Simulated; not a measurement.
# ReCaBa2O6, PBE +U with spin-orbit coupling: a self-consistent calculation at fixed positions

Program: an electronic-structure code (development build), plane waves with its own PAW datasets. The cell is a known structure type with other elements put in, at an estimated volume. It was generated, and needn't be a real material.

## Input

Lengths are in Å, energies in eV and positions fractional. Keys for the starting density, mixing and convergence are left out.

```yaml
crystal:
  lattice:
    - [0.0, 4.23514375, 4.23514375]
    - [4.23514375, 0.0, 4.23514375]
    - [4.23514375, 4.23514375, 0.0]
  atoms:
    - { symbol: Re, position: [0.0, 0.0, 0.0] }
    - { symbol: Ca, position: [0.5, 0.5, 0.5] }
    - { symbol: Ba, position: [0.25, 0.25, 0.25] }
    - { symbol: Ba, position: [0.75, 0.75, 0.75] }
    - { symbol: O, position: [0.769176224, 0.230823776, 0.230823776] }
    - { symbol: O, position: [0.230823776, 0.769176224, 0.769176224] }
    - { symbol: O, position: [0.230823776, 0.769176224, 0.230823776] }
    - { symbol: O, position: [0.769176224, 0.230823776, 0.769176224] }
    - { symbol: O, position: [0.230823776, 0.230823776, 0.769176224] }
    - { symbol: O, position: [0.769176224, 0.769176224, 0.230823776] }
kpoints:
  mp_grid: { grid: [4, 4, 4], shift: [0.0, 0.0, 0.0] }
magnetization:
  noncollinear: true
  spin_orbit: true
scf:
  occupations: { method: fermi_dirac }
hamiltonian:
  pseudopotentials: { kind: paw_fr }
  xc: pbe
  hubbard:
    projectors: all-electron-ortho-atomic
    sites: [{ species: Re, l: d, u: 2.94, j: 0.45 }]
basis:
  ecutwfc: 420
```

## Result

- Free energy: -28032.5993 eV per cell, -2803.2599 eV per atom (its zero depends on the PAW datasets)
- Energy extrapolated to zero smearing: -28032.5242 eV per cell
- Valence electrons: 81
- k-points at the start of the run: 8
- Spin: spinor wavefunctions, with every site's spin moment under 0.01 μB

Electrons near each atom are the smooth valence density's integral over a sphere (radii in Å: Re 1.40, Ca 1.40, Ba 1.40, O 0.95). The spheres may overlap, only waves up to 11 Å⁻¹ are summed, and the values aren't ionic charges.

| Atom | Electrons |
|---|---|
| Re 1 | 14.36 |
| Ca 2 | 8.80 |
| Ba 3 | 7.34 |
| Ba 4 | 7.34 |
| O 5 | 5.69 |
| O 6 | 5.69 |
| O 7 | 5.69 |
| O 8 | 5.69 |
| O 9 | 5.69 |
| O 10 | 5.69 |

Eigenvalues of the Hubbard occupation matrices (spin and orbital together):

- Re 1 5d: 0.39 0.39 0.42 0.42 0.42 0.42 0.57 0.57 0.57 0.57

Long-wave Fourier components of the smooth valence density, as the integral over the cell of the density times exp(-iG·r), in electrons:

| h k l | d, Å | Re | Im |
|---|---|---|---|
| 0 0 1 | 4.890 | 7.64 | 0.00 |
| 0 1 0 | 4.890 | 7.64 | 0.00 |
| 1 0 0 | 4.890 | 7.64 | 0.00 |
| 1 1 1 | 4.890 | 7.64 | 0.00 |
| 0 1 1 | 4.235 | 17.5 | 0.00 |
| 1 0 1 | 4.235 | 17.5 | 0.00 |
| 1 1 0 | 4.235 | 17.5 | 0.00 |
| 0 1 -1 | 2.995 | 11.9 | 0.00 |
| 1 0 -1 | 2.995 | 11.9 | 0.00 |
| 1 1 2 | 2.995 | 11.9 | 0.00 |
| 1 2 1 | 2.995 | 11.9 | 0.00 |
| 1 -1 0 | 2.995 | 11.9 | 0.00 |
| 2 1 1 | 2.995 | 11.9 | 0.00 |
| 0 1 2 | 2.554 | 0.80 | 0.00 |

A later search on this cell and these settings reached a state 15 meV per atom lower, so the state above isn't the ground state.
